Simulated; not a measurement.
# Ni4ZrAg, PBE with spin-orbit coupling: a self-consistent calculation at fixed positions

Program: an electronic-structure code (development build), plane waves with its own PAW datasets. The cell is a known structure type with other elements put in, then strained and with its atoms displaced. It was generated, and needn't be a real material.

## Input

Lengths are in Å, energies in eV and positions fractional. Keys for the starting density, mixing and convergence are left out.

```yaml
crystal:
  lattice:
    - [-0.000301, 3.466262, 3.366337]
    - [3.37993, 0.028373, 3.337663]
    - [3.353732, 3.41139, 0.054571]
  atoms:
    - { symbol: Ni, position: [0.632237, 0.702786, 0.600754], spin: 2, spin_axis: [0.70101, 0.71306, 0.01141] }
    - { symbol: Ni, position: [0.148641, 0.609672, 0.656428], spin: 2, spin_axis: [0.70101, 0.71306, 0.01141] }
    - { symbol: Ni, position: [0.638034, 0.612306, 0.109518], spin: 2, spin_axis: [0.70101, 0.71306, 0.01141] }
    - { symbol: Ni, position: [0.640898, 0.117692, 0.589651], spin: 2, spin_axis: [0.70101, 0.71306, 0.01141] }
    - { symbol: Zr, position: [0.018432, 0.950595, 0.064146] }
    - { symbol: Ag, position: [0.307394, 0.227161, 0.255775] }
kpoints:
  mp_grid: { grid: [5, 5, 5], shift: [0.0, 0.5, 0.5] }
magnetization:
  noncollinear: true
  spin_orbit: true
scf:
  occupations: { method: fermi_dirac }
hamiltonian:
  pseudopotentials: { kind: paw_fr }
  xc: pbe
basis:
  ecutwfc: 420
```

## Result

- Free energy: -35137.6577 eV per cell, -5856.2763 eV per atom (its zero depends on the PAW datasets)
- Energy extrapolated to zero smearing: -35137.5765 eV per cell
- Valence electrons: 103
- k-points at the start of the run: 125
- Spin: spinor wavefunctions, with every site's spin moment under 0.01 μB

Electrons near each atom are the smooth valence density's integral over a sphere (radii in Å: Ni 1.38, Zr 1.40, Ag 1.40). The spheres may overlap, only waves up to 11 Å⁻¹ are summed, and the values aren't ionic charges.

| Atom | Electrons |
|---|---|
| Ni 1 | 18.56 |
| Ni 2 | 18.02 |
| Ni 3 | 18.13 |
| Ni 4 | 18.45 |
| Zr 5 | 10.28 |
| Ag 6 | 18.38 |

Long-wave Fourier components of the smooth valence density, as its integral over the cell times exp(-iG·r), in electrons:

| h k l | d, Å | Re | Im |
|---|---|---|---|
| 1 1 1 | 3.925 | -6.28 | -13.2 |
| 1 0 0 | 3.924 | -18.2 | 7.59 |
| 0 1 0 | 3.881 | -7.04 | 11.5 |
| 0 0 1 | 3.841 | -15.2 | 2.28 |
| 1 0 1 | 3.424 | 1.20 | 1.27 |
| 0 1 1 | 3.367 | -19.4 | -1.95 |
| 1 1 0 | 3.324 | -12.5 | 6.17 |
| 2 1 1 | 2.415 | 14.7 | 3.26 |
| 1 -1 0 | 2.410 | 12.2 | 1.06 |
| 1 1 2 | 2.391 | 11.8 | -5.61 |
| 1 2 1 | 2.375 | 18.6 | 6.13 |
| 1 0 -1 | 2.356 | 12.9 | -6.61 |
| 0 1 -1 | 2.356 | 10.5 | 3.21 |
| 2 0 1 | 2.073 | 25.5 | 16.2 |

This state isn't known to be the ground state.
